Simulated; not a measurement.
# PtCu2S2, HSE06: a self-consistent calculation at fixed positions

Program: an electronic-structure code (development build), plane waves with its own PAW datasets. The cell is a known structure type with other elements put in, at an estimated volume. It was generated, and needn't be a real material.

## Input

Lengths are in Å, energies in eV and positions fractional. Keys for the starting density, mixing and convergence are left out.

```yaml
crystal:
  lattice:
    - [0.0, 3.615612, 0.0]
    - [3.615612, 0.0, 0.0]
    - [1.807806, 1.807806, -6.403542]
  atoms:
    - { symbol: Pt, position: [0.0, 0.0, 0.0], spin: 0.0 }
    - { symbol: Cu, position: [0.75, 0.25, 0.5], spin: 1.0 }
    - { symbol: Cu, position: [0.25, 0.75, 0.5], spin: 1.0 }
    - { symbol: S, position: [0.36, 0.36, 0.28], spin: 0.0 }
    - { symbol: S, position: [0.64, 0.64, 0.72], spin: 0.0 }
kpoints:
  mp_grid: { grid: [5, 5, 3], shift: [0, 0, 0] }
magnetization:
  spin_polarized: true
scf:
  occupations: { method: fermi_dirac }
hamiltonian:
  pseudopotentials: { kind: paw }
  xc: hse06
basis:
  ecutwfc: 420
```

## Result

- Free energy: -27576.0657 eV per cell, -5515.2131 eV per atom (its zero depends on the PAW datasets)
- Energy extrapolated to zero smearing: -27576.0365 eV per cell
- Valence electrons: 68
- k-points at the start of the run: 24
- Spin: collinear
- Total spin moment of the cell: about 1.1 μB

Electrons near each atom are the smooth valence density's integral over a sphere (radii in Å: Pt 1.40, Cu 1.40, S 1.32). The spheres may overlap, only waves up to 11 Å⁻¹ are summed, and the values aren't ionic charges. The spin moments are the program's own, from other spheres that don't overlap.

| Atom | Electrons | Spin moment, μB |
|---|---|---|
| Pt 1 | 16.41 | 0.77 |
| Cu 2 | 19.03 | 0.04 |
| Cu 3 | 19.03 | 0.04 |
| S 4 | 5.40 | 0.07 |
| S 5 | 5.40 | 0.07 |

Long-wave Fourier components of the smooth valence density, as its integral over the cell times exp(-iG·r), in electrons:

| h k l | d, Å | Re | Im |
|---|---|---|---|
| 0 0 1 | 6.404 | -21.4 | 0.00 |
| 0 1 0 | 3.480 | 8.10 | 0.00 |
| 0 1 1 | 3.480 | 8.10 | 0.00 |
| 1 0 0 | 3.480 | 8.10 | 0.00 |
| 1 0 1 | 3.480 | 8.10 | 0.00 |
| 0 0 2 | 3.202 | 36.2 | 0.00 |
| 0 1 2 | 2.759 | 13.9 | 0.00 |
| 0 1 -1 | 2.759 | 13.9 | 0.00 |
| 1 0 2 | 2.759 | 13.9 | 0.00 |
| 1 0 -1 | 2.759 | 13.9 | 0.00 |
| 1 1 1 | 2.557 | -14.1 | 0.00 |
| 1 -1 0 | 2.557 | -13.9 | 0.00 |
| 1 1 0 | 2.374 | 33.5 | 0.00 |
| 1 1 2 | 2.374 | 33.5 | 0.00 |

This state isn't known to be the ground state.
